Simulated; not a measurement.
# O4Zr2, a composed functional: a self-consistent calculation at fixed positions

Program: an electronic-structure code (development build), plane waves with its own PAW datasets. The cell is strained, with displaced atoms. It was generated, and needn't be a real material.

## Input

Lengths are in Å, energies in eV and positions fractional. Keys for the starting density, mixing and convergence are left out.

```yaml
crystal:
  lattice:
    - [3.52916906, 0.1376407, -0.01969637]
    - [0.1376407, 3.58740087, -0.01373595]
    - [-0.02841692, -0.01981753, 5.26796353]
  atoms:
    - { symbol: O, position: [0.00174431, 0.5013239, 0.05287657] }
    - { symbol: O, position: [0.00363316, 0.49330767, 0.54817872] }
    - { symbol: O, position: [0.47150758, 0.00241091, 0.4468785] }
    - { symbol: O, position: [0.52586342, 0.99542128, 0.94118002] }
    - { symbol: Zr, position: [0.98404278, 0.98981196, 0.99275258] }
    - { symbol: Zr, position: [0.49481629, 0.50238223, 0.50009559] }
kpoints:
  mp_grid: { grid: [3, 3, 2], shift: [0, 0, 0] }
magnetization:
  spin_polarized: false
scf:
  occupations: { method: fermi_dirac }
hamiltonian:
  pseudopotentials: { kind: paw }
  xc:
    exchange: pbe
    correlation: pbe
    exx: { coeff: 0.355, omega: 0.167 }
basis:
  ecutwfc: 420
```

## Result

The hybrid ran on the mesh above. Its free energy and density were then corrected to a 5×5×4 mesh, by adding the change that a PBE run showed between the two meshes.

- Free energy: -10643.5521 eV per cell, -1773.9254 eV per atom (its zero depends on the PAW datasets)
- Valence electrons: 48
- k-points at the start of the run: 10
- Spin: not polarised

Electrons near each atom are the smooth valence density's integral over a sphere (radii in Å: O 0.95, Zr 1.40). The spheres may overlap, only waves up to 11 Å⁻¹ are summed, and the values aren't ionic charges.

| Atom | Electrons |
|---|---|
| O 1 | 6.06 |
| O 2 | 6.13 |
| O 3 | 6.07 |
| O 4 | 6.19 |
| Zr 5 | 12.25 |
| Zr 6 | 12.02 |

Long-wave Fourier components of the smooth valence density, as its integral over the cell times exp(-iG·r), in electrons:

| h k l | d, Å | Re | Im |
|---|---|---|---|
| 0 0 1 | 5.268 | -0.13 | 0.43 |
| 0 1 0 | 3.579 | 0.00 | 0.46 |
| 1 0 0 | 3.521 | 0.16 | 0.21 |
| 0 1 -1 | 2.970 | 11.6 | 0.15 |
| 0 1 1 | 2.951 | 11.5 | 1.22 |
| 1 0 -1 | 2.942 | 12.1 | 2.29 |
| 1 0 1 | 2.913 | 10.8 | 2.24 |
| 0 0 2 | 2.634 | 23.8 | 0.92 |
| 1 1 0 | 2.613 | -6.91 | 0.79 |
| 1 -1 0 | 2.418 | -6.60 | 0.62 |
| 1 1 -1 | 2.353 | 0.41 | 1.67 |
| 1 1 1 | 2.329 | -0.35 | 1.96 |
| 1 -1 -1 | 2.200 | 0.63 | 0.87 |
| 1 -1 1 | 2.196 | -0.47 | 1.16 |

This state isn't known to be the ground state.
